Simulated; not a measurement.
# Ni4Ga4La4, r2SCAN +U: a self-consistent calculation at fixed positions

Program: an electronic-structure code (development build), plane waves with its own PAW datasets. The cell is disordered. It was generated, and needn't be a real material.

## Input

Lengths are in Å, energies in eV and positions fractional. Keys for the starting density, mixing and convergence are left out.

```yaml
crystal:
  lattice:
    - [7.690047, -0.10419, 0.270375]
    - [0.870853, 6.336354, -0.405556]
    - [0.004112, -0.847554, 5.782685]
  atoms:
    - { symbol: Ni, position: [0.083842, 0.33301, 0.613346] }
    - { symbol: Ni, position: [0.784234, 0.241672, 0.835259] }
    - { symbol: Ni, position: [0.331833, 0.361337, 0.862774] }
    - { symbol: Ni, position: [0.802315, 0.149436, 0.22102] }
    - { symbol: Ga, position: [0.151816, 0.080106, 0.917071] }
    - { symbol: Ga, position: [0.299754, 0.651826, 0.217744] }
    - { symbol: Ga, position: [0.041078, 0.377506, 0.221721] }
    - { symbol: Ga, position: [0.60337, 0.801663, 0.344619] }
    - { symbol: La, position: [0.413791, 0.219617, 0.304024] }
    - { symbol: La, position: [0.878665, 0.680545, 0.963162] }
    - { symbol: La, position: [0.460661, 0.763541, 0.801613] }
    - { symbol: La, position: [0.991416, 0.881123, 0.503758] }
kpoints:
  mp_grid: { grid: [3, 3, 3], shift: [0.0, 0.0, 0.5] }
magnetization:
  spin_polarized: false
scf:
  occupations: { method: fermi_dirac }
  lower_state_search: "off"
hamiltonian:
  pseudopotentials: { kind: paw }
  xc: r2scan
  hubbard:
    projectors: all-electron-ortho-atomic
    sites: [{ species: Ni, l: d, u_eff: 3.01 }]
basis:
  ecutwfc: 500
```

## Result

- Free energy: -63594.6699 eV per cell, -5299.5558 eV per atom (its zero depends on the PAW datasets)
- Energy extrapolated to zero smearing: -63594.5147 eV per cell
- Valence electrons: 168
- k-points at the start of the run: 14
- Spin: not polarised

Electrons near each atom are the smooth valence density's integral over a sphere (radii in Å: Ni 1.38, Ga 1.40, La 1.40). The spheres may overlap, only waves up to 11 Å⁻¹ are summed, and the values aren't ionic charges.

| Atom | Electrons |
|---|---|
| Ni 1 | 17.60 |
| Ni 2 | 17.31 |
| Ni 3 | 17.59 |
| Ni 4 | 17.47 |
| Ga 5 | 12.24 |
| Ga 6 | 12.13 |
| Ga 7 | 12.25 |
| Ga 8 | 12.07 |
| La 9 | 8.24 |
| La 10 | 8.31 |
| La 11 | 8.25 |
| La 12 | 8.31 |

Eigenvalues of the Hubbard occupation matrices (for one spin):

- Ni 1 3d: 0.86 0.89 0.91 0.92 0.93
- Ni 2 3d: 0.87 0.89 0.91 0.92 0.94
- Ni 3 3d: 0.86 0.89 0.90 0.92 0.94
- Ni 4 3d: 0.88 0.88 0.90 0.92 0.94

Long-wave Fourier components of the smooth valence density, as its integral over the cell times exp(-iG·r), in electrons:

| h k l | d, Å | Re | Im |
|---|---|---|---|
| 1 0 0 | 7.624 | 20.1 | -7.93 |
| 0 1 0 | 6.218 | -4.66 | -37.5 |
| 0 0 1 | 5.707 | 17.3 | -3.16 |
| 1 1 0 | 5.160 | -0.81 | -4.08 |
| 0 1 -1 | 4.734 | -20.6 | -5.22 |
| 1 0 1 | 4.716 | 7.94 | 3.25 |
| 1 -1 0 | 4.537 | -0.21 | 49.1 |
| 1 0 -1 | 4.435 | -14.9 | -6.25 |
| 1 1 -1 | 4.109 | 7.03 | 6.70 |
| 1 -1 1 | 3.941 | 15.8 | 7.68 |
| 0 1 1 | 3.820 | 16.6 | -18.6 |
| 2 0 0 | 3.812 | -12.8 | 10.5 |
| 1 1 1 | 3.598 | 22.7 | -0.07 |
| 2 1 0 | 3.458 | -0.03 | 11.4 |

This state isn't known to be the ground state.
